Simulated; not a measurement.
# Se2Pr2, r2SCAN: a self-consistent calculation at fixed positions

Program: an electronic-structure code (development build), plane waves with its own PAW datasets. The cell is a slab in vacuum. It was generated, and needn't be a real material.

## Input

Lengths are in Å, energies in eV and positions fractional. Keys for the starting density, mixing and convergence are left out.

```yaml
crystal:
  lattice:
    - [4.275264, 0.0, 0.0]
    - [2.163118, -3.624192, 0.0]
    - [0.0, 0.0, 22.03174691]
  atoms:
    - { symbol: Se, position: [0.521162, 0.653792, 0.3858069] }
    - { symbol: Se, position: [0.916613, 0.911904, 0.5265196] }
    - { symbol: Pr, position: [0.225663, 0.275592, 0.47264549] }
    - { symbol: Pr, position: [0.56259, 0.563125, 0.6141931] }
kpoints:
  mp_grid: { grid: [5, 5, 1], shift: [0.0, 0.0, 0.0] }
magnetization:
  spin_polarized: false
scf:
  occupations: { method: fermi_dirac }
  lower_state_search: standard
hamiltonian:
  pseudopotentials: { kind: paw }
  xc: r2scan
efield:
  axis: 3
  dipole_correction: true
basis:
  ecutwfc: 500
```

## Result

- Free energy: -24855.4754 eV per cell, -6213.8689 eV per atom (its zero depends on the PAW datasets)
- Energy extrapolated to zero smearing: -24855.1583 eV per cell
- Valence electrons: 58
- k-points at the start of the run: 13
- Spin: not polarised

Electrons near each atom are the smooth valence density's integral over a sphere (radii in Å: Se 1.40, Pr 1.40). The spheres may overlap, only waves up to 11 Å⁻¹ are summed, and the values aren't ionic charges.

| Atom | Electrons |
|---|---|
| Se 1 | 14.88 |
| Se 2 | 15.37 |
| Pr 3 | 10.48 |
| Pr 4 | 10.35 |

Long-wave Fourier components of the smooth valence density, as the integral over the cell of the density times exp(-iG·r), in electrons:

| h k l | d, Å | Re | Im |
|---|---|---|---|
| 0 0 1 | 22.032 | -49.7 | -1.67 |
| 0 0 2 | 11.016 | 29.7 | 2.49 |
| 0 0 3 | 7.344 | -8.40 | -1.51 |
| 0 0 4 | 5.508 | -4.42 | -1.51 |
| 0 0 5 | 4.406 | 5.33 | 5.54 |
| 1 1 0 | 3.694 | 9.17 | -5.03 |
| 0 0 6 | 3.672 | 2.37 | -8.75 |
| 1 0 0 | 3.671 | -6.89 | 3.38 |
| 1 1 1 | 3.643 | -12.3 | 2.96 |
| 1 1 -1 | 3.643 | -0.95 | -0.41 |
| 0 1 0 | 3.624 | -4.01 | 12.1 |
| 1 0 1 | 3.621 | -0.34 | 2.94 |
| 1 0 -1 | 3.621 | 5.31 | -7.67 |
| 0 1 1 | 3.576 | 3.50 | -6.75 |

This state isn't known to be the ground state. Spin polarisation was switched off, and a magnetic state may lie much lower.
